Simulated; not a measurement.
# TlO4, PBE: a self-consistent calculation at fixed positions

Program: an electronic-structure code (development build), plane waves with its own PAW datasets. The cell is a crystal's, with a point defect. It was generated, and needn't be a real material.

## Input

Lengths are in Å, energies in eV and positions fractional. Keys for the starting density, mixing and convergence are left out.

```yaml
crystal:
  lattice:
    - [-0.002167, 3.747072, 3.730856]
    - [3.751487, -0.018413, 3.747102]
    - [3.728311, 3.740142, 0.004763]
  atoms:
    - { symbol: Tl, position: [0.484243, 0.515685, 0.481406] }
    - { symbol: O, position: [0.145138, 0.105712, 0.112908] }
    - { symbol: O, position: [0.621151, 0.130827, 0.158434] }
    - { symbol: O, position: [0.125321, 0.138166, 0.595638] }
    - { symbol: O, position: [0.14915, 0.591822, 0.146181] }
kpoints:
  mp_grid: { grid: [4, 4, 4], shift: [0.0, 0.5, 0.5] }
magnetization:
  spin_polarized: false
scf:
  occupations: { method: fermi_dirac }
hamiltonian:
  pseudopotentials: { kind: paw }
  xc: pbe
basis:
  ecutwfc: 420
```

## Result

- Free energy: -13695.1484 eV per cell, -2739.0297 eV per atom (its zero depends on the PAW datasets)
- Energy extrapolated to zero smearing: -13694.9934 eV per cell
- Valence electrons: 37
- k-points at the start of the run: 32
- Spin: not polarised

Electrons near each atom are the smooth valence density's integral over a sphere (radii in Å: Tl 1.40, O 0.95). The spheres may overlap, only waves up to 11 Å⁻¹ are summed, and the values aren't ionic charges.

| Atom | Electrons |
|---|---|
| Tl 1 | 10.94 |
| O 2 | 5.09 |
| O 3 | 5.09 |
| O 4 | 5.08 |
| O 5 | 5.09 |

Long-wave Fourier components of the smooth valence density, as its integral over the cell times exp(-iG·r), in electrons:

| h k l | d, Å | Re | Im |
|---|---|---|---|
| 0 1 0 | 4.345 | -2.59 | -7.11 |
| 1 0 0 | 4.320 | -3.05 | -9.13 |
| 1 1 1 | 4.316 | -1.01 | 5.05 |
| 0 0 1 | 4.309 | -3.53 | -9.83 |
| 1 0 1 | 3.753 | 6.57 | 1.80 |
| 0 1 1 | 3.741 | 7.25 | 0.34 |
| 1 1 0 | 3.736 | 7.68 | 0.01 |
| 1 -1 0 | 2.658 | 5.91 | 1.69 |
| 0 1 -1 | 2.652 | 6.03 | -0.73 |
| 1 2 1 | 2.651 | 5.84 | -2.06 |
| 2 1 1 | 2.644 | 5.67 | 1.78 |
| 1 1 2 | 2.640 | 5.44 | -2.66 |
| 1 0 -1 | 2.636 | 5.96 | -1.13 |
| 1 -1 1 | 2.269 | -8.54 | 3.36 |

This state isn't known to be the ground state.
